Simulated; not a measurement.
# IrRb2F6, a composed functional: a self-consistent calculation at fixed positions

Program: an electronic-structure code (development build), plane waves with its own PAW datasets. The cell is strained, with displaced atoms. It was generated, and needn't be a real material.

## Input

Lengths are in Å, energies in eV and positions fractional. Keys for the starting density, mixing and convergence are left out.

```yaml
crystal:
  lattice:
    - [2.934381, 4.986675, 0.013587]
    - [-3.105089, 5.085234, -0.015307]
    - [0.023194, -0.000797, 4.730202]
  atoms:
    - { symbol: Ir, position: [0.987125, 0.003577, 0.501904] }
    - { symbol: Rb, position: [0.67135, 0.659398, 0.203519] }
    - { symbol: Rb, position: [0.32805, 0.33536, 0.787416] }
    - { symbol: F, position: [0.160494, 0.158708, 0.274857] }
    - { symbol: F, position: [0.692934, 0.145044, 0.276306] }
    - { symbol: F, position: [0.16854, 0.67622, 0.27101] }
    - { symbol: F, position: [0.313738, 0.848579, 0.726841] }
    - { symbol: F, position: [0.841688, 0.850448, 0.726932] }
    - { symbol: F, position: [0.841735, 0.310572, 0.71568] }
kpoints:
  mp_grid: { grid: [4, 4, 4], shift: [0.5, 0.0, 0.5] }
magnetization:
  spin_polarized: false
scf:
  occupations: { method: fermi_dirac }
  lower_state_search: "off"
hamiltonian:
  pseudopotentials: { kind: paw }
  xc: { exchange: r2scan, correlation: pbesol }
basis:
  ecutwfc: 500
```

## Result

- Free energy: -23403.3085 eV per cell, -2600.3676 eV per atom (its zero depends on the PAW datasets)
- Energy extrapolated to zero smearing: -23403.1854 eV per cell
- Valence electrons: 77
- k-points at the start of the run: 32
- Spin: not polarised

Electrons near each atom are the smooth valence density's integral over a sphere (radii in Å: Ir 1.40, Rb 1.40, F 0.96). The spheres may overlap, only waves up to 11 Å⁻¹ are summed, and the values aren't ionic charges.

| Atom | Electrons |
|---|---|
| Ir 1 | 16.72 |
| Rb 2 | 7.47 |
| Rb 3 | 7.47 |
| F 4 | 6.75 |
| F 5 | 6.81 |
| F 6 | 6.74 |
| F 7 | 6.75 |
| F 8 | 6.81 |
| F 9 | 6.79 |

Long-wave Fourier components of the smooth valence density, as its integral over the cell times exp(-iG·r), in electrons:

| h k l | d, Å | Re | Im |
|---|---|---|---|
| 0 1 0 | 5.255 | 16.6 | -0.67 |
| 1 0 0 | 5.103 | 16.2 | 0.80 |
| 1 1 0 | 5.034 | 16.1 | 0.87 |
| 0 0 1 | 4.730 | -15.9 | 0.15 |
| 0 1 -1 | 3.530 | -13.6 | 0.27 |
| 0 1 1 | 3.501 | -13.7 | 1.92 |
| 1 0 1 | 3.483 | -14.0 | -0.91 |
| 1 0 -1 | 3.455 | -12.8 | -1.26 |
| 1 1 -1 | 3.447 | -14.0 | -0.95 |
| 1 1 1 | 3.447 | -13.0 | -0.19 |
| 1 -1 0 | 3.018 | 7.53 | 2.38 |
| 1 2 0 | 2.975 | 7.30 | 0.99 |
| 2 1 0 | 2.893 | 6.76 | 1.91 |
| 0 2 0 | 2.627 | -7.89 | -0.96 |

This state isn't known to be the ground state.
